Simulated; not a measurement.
# LuCu5, r2SCAN: a self-consistent calculation at fixed positions

Program: an electronic-structure code (development build), plane waves with its own PAW datasets. The cell is strained, with displaced atoms. It was generated, and needn't be a real material.

## Input

Lengths are in Å, energies in eV and positions fractional. Keys for the starting density, mixing and convergence are left out.

```yaml
crystal:
  lattice:
    - [0.003113, 3.517949, 3.472554]
    - [3.47802, -0.008744, 3.484411]
    - [3.478067, 3.529852, -0.00879]
  atoms:
    - { symbol: Lu, position: [0.995246, 0.997111, 0.998547] }
    - { symbol: Cu, position: [0.618516, 0.627944, 0.618031] }
    - { symbol: Cu, position: [0.13049, 0.625655, 0.619566] }
    - { symbol: Cu, position: [0.628508, 0.627446, 0.123472] }
    - { symbol: Cu, position: [0.617896, 0.123283, 0.634928] }
    - { symbol: Cu, position: [0.245809, 0.24838, 0.250361] }
kpoints:
  mp_grid: { grid: [5, 5, 5], shift: [0.0, 0.0, 0.5] }
magnetization:
  spin_polarized: false
scf:
  occupations: { method: gaussian, width: 0.1447 }
  lower_state_search: "off"
hamiltonian:
  pseudopotentials: { kind: paw }
  xc: r2scan
basis:
  ecutwfc: 500
```

## Result

- Free energy: -47900.9746 eV per cell, -7983.4958 eV per atom (its zero depends on the PAW datasets)
- Energy extrapolated to zero smearing: -47900.9531 eV per cell
- Valence electrons: 120
- k-points at the start of the run: 63
- Spin: not polarised

Electrons near each atom are the smooth valence density's integral over a sphere (radii in Å: Lu 1.40, Cu 1.40). The spheres may overlap, only waves up to 11 Å⁻¹ are summed, and the values aren't ionic charges.

| Atom | Electrons |
|---|---|
| Lu 1 | 22.74 |
| Cu 2 | 18.83 |
| Cu 3 | 18.83 |
| Cu 4 | 18.83 |
| Cu 5 | 18.82 |
| Cu 6 | 18.22 |

Long-wave Fourier components of the smooth valence density, as the integral over the cell of the density times exp(-iG·r), in electrons:

| h k l | d, Å | Re | Im |
|---|---|---|---|
| 0 0 1 | 4.044 | -3.24 | 6.82 |
| 0 1 0 | 4.044 | -2.45 | 7.66 |
| 1 1 1 | 4.031 | -5.01 | -4.41 |
| 1 0 0 | 4.026 | -3.87 | 6.18 |
| 1 0 1 | 3.528 | 4.33 | 0.42 |
| 1 1 0 | 3.483 | 2.53 | 0.31 |
| 0 1 1 | 3.477 | 4.78 | 0.38 |
| 0 1 -1 | 2.486 | 28.4 | -1.66 |
| 1 1 2 | 2.478 | 28.3 | -0.31 |
| 1 -1 0 | 2.475 | 28.3 | 1.04 |
| 2 1 1 | 2.471 | 28.2 | 1.06 |
| 1 2 1 | 2.462 | 28.1 | 0.36 |
| 1 0 -1 | 2.459 | 28.1 | 3.36 |
| 1 0 2 | 2.126 | 29.7 | 29.4 |

This state isn't known to be the ground state.
